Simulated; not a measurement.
# Fe2C2O6, PBE +U: a self-consistent calculation at fixed positions

Program: an electronic-structure code (development build), plane waves with its own PAW datasets. The cell matches entry 9000098 of the Crystallography Open Database, at 0.979 times its volume per atom.

## Input

Lengths are in Å, energies in eV and positions fractional. Keys for the starting density, mixing and convergence are left out.

```yaml
crystal:
  lattice:
    - [2.32806889, 1.34411011, 5.08874241]
    - [-2.32806889, 1.34411011, 5.08874241]
    - [0.0, -2.68822021, 5.08874241]
  atoms:
    - { symbol: Fe, position: [0.0, 0.0, 0.0], spin: 4.0 }
    - { symbol: Fe, position: [0.5, 0.5, 0.5], spin: -4.0 }
    - { symbol: C, position: [0.25, 0.25, 0.25] }
    - { symbol: C, position: [0.75, 0.75, 0.75] }
    - { symbol: O, position: [0.5243, 0.9757, 0.25] }
    - { symbol: O, position: [0.25, 0.5243, 0.9757] }
    - { symbol: O, position: [0.9757, 0.25, 0.5243] }
    - { symbol: O, position: [0.4757, 0.0243, 0.75] }
    - { symbol: O, position: [0.75, 0.4757, 0.0243] }
    - { symbol: O, position: [0.0243, 0.75, 0.4757] }
kpoints:
  mp_grid: { grid: [5, 5, 5], shift: [0.5, 0.5, 0.5] }
magnetization:
  spin_polarized: true
scf:
  occupations: { method: cold, width: 0.0833 }
hamiltonian:
  pseudopotentials: { kind: paw }
  xc: pbe
  hubbard:
    projectors: all-electron-ortho-atomic
    sites: [{ species: Fe, l: d, u_eff: 1.18 }]
basis:
  ecutwfc: 420
```

## Result

- Free energy: -12863.8125 eV per cell, -1286.3813 eV per atom (its zero depends on the PAW datasets)
- Energy extrapolated to zero smearing: -12863.8125 eV per cell
- Valence electrons: 76
- k-points at the start of the run: 63 (the crystal's symmetry wasn't imposed)
- Spin: collinear
- Total spin moment of the cell: about 0.0 μB

Electrons near each atom are the smooth valence density's integral over a sphere (radii in Å: Fe 1.40, C 1.06, O 0.95). The spheres may overlap, only waves up to 11 Å⁻¹ are summed, and the values aren't ionic charges. The spin moments are the program's own, from other spheres that don't overlap.

| Atom | Electrons | Spin moment, μB |
|---|---|---|
| Fe 1 | 15.36 | 3.39 |
| Fe 2 | 15.36 | -3.39 |
| C 3 | 6.07 | 0.00 |
| C 4 | 6.07 | 0.00 |
| O 5 | 6.01 | 0.00 |
| O 6 | 6.01 | 0.00 |
| O 7 | 6.01 | 0.00 |
| O 8 | 6.01 | 0.00 |
| O 9 | 6.01 | 0.00 |
| O 10 | 6.01 | 0.00 |

Long-wave Fourier components of the smooth valence density, as its integral over the cell times exp(-iG·r), in electrons:

| h k l | d, Å | Re | Im |
|---|---|---|---|
| 0 1 0 | 3.899 | 0.03 | 0.00 |
| 0 0 1 | 3.899 | -0.03 | 0.00 |
| 1 0 1 | 3.565 | 13.1 | 0.00 |
| 0 1 1 | 3.565 | 13.0 | 0.00 |
| 1 1 0 | 3.565 | 13.1 | 0.00 |
| 2 1 1 | 2.772 | 31.2 | 0.00 |
| 1 2 1 | 2.772 | 31.2 | 0.00 |
| 1 1 2 | 2.772 | 31.2 | 0.00 |
| 2 2 2 | 2.544 | -6.48 | 0.00 |
| 2 1 2 | 2.434 | -0.17 | 0.00 |
| 2 2 1 | 2.434 | 0.17 | 0.00 |
| 1 -1 0 | 2.328 | 12.8 | 0.00 |
| 0 1 -1 | 2.328 | 12.9 | 0.00 |
| 1 0 -1 | 2.328 | 12.8 | 0.00 |

This state isn't known to be the ground state.
